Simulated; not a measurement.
# Be2O2, PBE: a self-consistent calculation at fixed positions

Program: an electronic-structure code (development build), plane waves with its own PAW datasets. The cell matches entry 9016112 of the Crystallography Open Database, at 1.042 times its volume per atom.

## Input

Lengths are in Å, energies in eV and positions fractional. Keys for the starting density, mixing and convergence are left out.

```yaml
crystal:
  lattice:
    - [2.748279, 0.0, 0.0]
    - [-1.37414, 2.380081, 0.0]
    - [0.0, 0.0, 4.460568]
  atoms:
    - { symbol: Be, position: [0.33333, 0.66667, 0.0] }
    - { symbol: Be, position: [0.66666, 0.33333, 0.5] }
    - { symbol: O, position: [0.33333, 0.66667, 0.3777] }
    - { symbol: O, position: [0.66666, 0.33333, 0.8777] }
kpoints:
  mp_grid: { grid: [7, 7, 4], shift: [0.0, 0.0, 0.0] }
magnetization:
  spin_polarized: false
scf:
  occupations: { method: fermi_dirac }
  lower_state_search: "off"
hamiltonian:
  pseudopotentials: { kind: paw }
  xc: pbe
basis:
  ecutwfc: 420
```

## Result

- Free energy: -1326.3804 eV per cell, -331.5951 eV per atom (its zero depends on the PAW datasets)
- Energy extrapolated to zero smearing: -1326.3804 eV per cell
- Valence electrons: 16
- k-points at the start of the run: 24
- Spin: not polarised

Electrons near each atom are the smooth valence density's integral over a sphere (radii in Å: Be 1.31, O 0.95). The spheres may overlap, only waves up to 11 Å⁻¹ are summed, and the values aren't ionic charges.

| Atom | Electrons |
|---|---|
| Be 1 | 4.01 |
| Be 2 | 4.01 |
| O 3 | 5.89 |
| O 4 | 5.89 |

Long-wave Fourier components of the smooth valence density, as its integral over the cell times exp(-iG·r), in electrons:

| h k l | d, Å | Re | Im |
|---|---|---|---|
| 0 1 0 | 2.380 | -4.06 | 0.00 |
| 1 0 0 | 2.380 | -4.06 | 0.00 |
| 1 -1 0 | 2.380 | -4.06 | 0.00 |
| 0 0 2 | 2.230 | 0.62 | 7.09 |
| 0 1 1 | 2.100 | 3.96 | -3.86 |
| 0 1 -1 | 2.100 | -3.96 | -3.86 |
| 1 0 1 | 2.100 | -3.96 | 3.86 |
| 1 0 -1 | 2.100 | 3.96 | 3.86 |
| 1 -1 1 | 2.100 | 3.96 | -3.86 |
| 1 -1 -1 | 2.100 | -3.96 | -3.86 |
| 0 1 2 | 1.627 | -0.08 | -2.14 |
| 0 1 -2 | 1.627 | -0.08 | 2.14 |
| 1 0 2 | 1.627 | -0.08 | -2.14 |
| 1 0 -2 | 1.627 | -0.08 | 2.14 |

This state isn't known to be the ground state.
